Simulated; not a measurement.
# Ba2ScF6Na, r2SCAN: a self-consistent calculation at fixed positions

Program: an electronic-structure code (development build), plane waves with its own PAW datasets. The cell is a known structure type with other elements put in, at an estimated volume. It was generated, and needn't be a real material.

## Input

Lengths are in Å, energies in eV and positions fractional. Keys for the starting density, mixing and convergence are left out.

```yaml
crystal:
  lattice:
    - [0.0, 4.183301, 4.183301]
    - [4.183301, 0.0, 4.183301]
    - [4.183301, 4.183301, 0.0]
  atoms:
    - { symbol: Ba, position: [0.25, 0.25, 0.25] }
    - { symbol: Ba, position: [0.75, 0.75, 0.75] }
    - { symbol: Sc, position: [0.0, 0.0, 0.0] }
    - { symbol: F, position: [0.7658, 0.2342, 0.2342] }
    - { symbol: F, position: [0.2342, 0.7658, 0.2342] }
    - { symbol: F, position: [0.2342, 0.7658, 0.7658] }
    - { symbol: F, position: [0.7658, 0.2342, 0.7658] }
    - { symbol: F, position: [0.2342, 0.2342, 0.7658] }
    - { symbol: F, position: [0.7658, 0.7658, 0.2342] }
    - { symbol: Na, position: [0.5, 0.5, 0.5] }
kpoints:
  mp_grid: { grid: [4, 4, 4], shift: [0.0, 0.0, 0.0] }
magnetization:
  spin_polarized: false
scf:
  occupations: { method: fermi_dirac }
  lower_state_search: "off"
hamiltonian:
  pseudopotentials: { kind: paw }
  xc: r2scan
basis:
  ecutwfc: 500
```

## Result

- Free energy: -20431.8902 eV per cell, -2043.1890 eV per atom (its zero depends on the PAW datasets)
- Energy extrapolated to zero smearing: -20431.7766 eV per cell
- Valence electrons: 82
- k-points at the start of the run: 8
- Spin: not polarised

Electrons near each atom are the smooth valence density's integral over a sphere (radii in Å: Ba 1.40, Sc 1.40, F 0.96, Na 1.40). The spheres may overlap, only waves up to 11 Å⁻¹ are summed, and the values aren't ionic charges.

| Atom | Electrons |
|---|---|
| Ba 1 | 7.45 |
| Ba 2 | 7.45 |
| Sc 3 | 10.81 |
| F 4 | 6.78 |
| F 5 | 6.78 |
| F 6 | 6.78 |
| F 7 | 6.78 |
| F 8 | 6.78 |
| F 9 | 6.78 |
| Na 10 | 8.59 |

Long-wave Fourier components of the smooth valence density, as its integral over the cell times exp(-iG·r), in electrons:

| h k l | d, Å | Re | Im |
|---|---|---|---|
| 0 0 1 | 4.830 | 4.57 | 0.00 |
| 0 1 0 | 4.830 | 4.57 | 0.00 |
| 1 0 0 | 4.830 | 4.57 | 0.00 |
| 1 1 1 | 4.830 | 4.57 | 0.00 |
| 0 1 1 | 4.183 | 17.1 | 0.00 |
| 1 0 1 | 4.183 | 17.1 | 0.00 |
| 1 1 0 | 4.183 | 17.1 | 0.00 |
| 0 1 -1 | 2.958 | 9.04 | 0.00 |
| 1 0 -1 | 2.958 | 9.04 | 0.00 |
| 1 1 2 | 2.958 | 9.04 | 0.00 |
| 1 2 1 | 2.958 | 9.04 | 0.00 |
| 1 -1 0 | 2.958 | 9.04 | 0.00 |
| 2 1 1 | 2.958 | 9.04 | 0.00 |
| 0 1 2 | 2.523 | -1.66 | 0.00 |

This state isn't known to be the ground state.
